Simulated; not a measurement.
# Ge3Cd, a composed functional: a self-consistent calculation at fixed positions

Program: an electronic-structure code (development build), plane waves with its own PAW datasets. The cell is a known structure type with other elements put in, at an estimated volume. It was generated, and needn't be a real material.

## Input

Lengths are in Å, energies in eV and positions fractional. Keys for the starting density, mixing and convergence are left out.

```yaml
crystal:
  lattice:
    - [4.035969, 0.0, 0.0]
    - [0.0, 4.035969, 0.0]
    - [0.0, 0.0, 4.057567]
  atoms:
    - { symbol: Ge, position: [0.0, 0.5, 0.5] }
    - { symbol: Ge, position: [0.5, 0.0, 0.5] }
    - { symbol: Cd, position: [0.0, 0.0, 0.0] }
    - { symbol: Ge, position: [0.5, 0.5, 0.0] }
kpoints:
  mp_grid: { grid: [3, 3, 3], shift: [0, 0, 0] }
magnetization:
  spin_polarized: false
scf:
  occupations: { method: fermi_dirac }
hamiltonian:
  pseudopotentials: { kind: paw }
  xc: { exchange: pbe, correlation: pbe, exx: { coeff: 0.361 } }
basis:
  ecutwfc: 420
```

## Result

The hybrid ran on the mesh above. Its free energy and density were then corrected to a 5×5×5 mesh, by adding the change that a PBE run showed between the two meshes.

- Free energy: -21145.0062 eV per cell, -5286.2516 eV per atom (its zero depends on the PAW datasets)
- Valence electrons: 62
- k-points at the start of the run: 6
- Spin: not polarised

Electrons near each atom are the smooth valence density's integral over a sphere (radii in Å: Ge 1.40, Cd 1.40). The spheres may overlap, only waves up to 11 Å⁻¹ are summed, and the values aren't ionic charges.

| Atom | Electrons |
|---|---|
| Ge 1 | 12.79 |
| Ge 2 | 12.79 |
| Cd 3 | 18.83 |
| Ge 4 | 12.81 |

Long-wave Fourier components of the smooth valence density, as its integral over the cell times exp(-iG·r), in electrons:

| h k l | d, Å | Re | Im |
|---|---|---|---|
| 0 0 1 | 4.058 | 4.68 | 0.00 |
| 0 1 0 | 4.036 | 4.67 | 0.00 |
| 1 0 0 | 4.036 | 4.67 | 0.00 |
| 0 1 1 | 2.861 | 3.67 | 0.00 |
| 0 1 -1 | 2.861 | 3.67 | 0.00 |
| 1 0 1 | 2.861 | 3.67 | 0.00 |
| 1 0 -1 | 2.861 | 3.67 | 0.00 |
| 1 1 0 | 2.854 | 3.67 | 0.00 |
| 1 -1 0 | 2.854 | 3.67 | 0.00 |
| 1 1 1 | 2.334 | 35.5 | 0.00 |
| 1 1 -1 | 2.334 | 35.5 | 0.00 |
| 1 -1 1 | 2.334 | 35.5 | 0.00 |
| 1 -1 -1 | 2.334 | 35.5 | 0.00 |
| 0 0 2 | 2.029 | 31.4 | 0.00 |

This state isn't known to be the ground state.
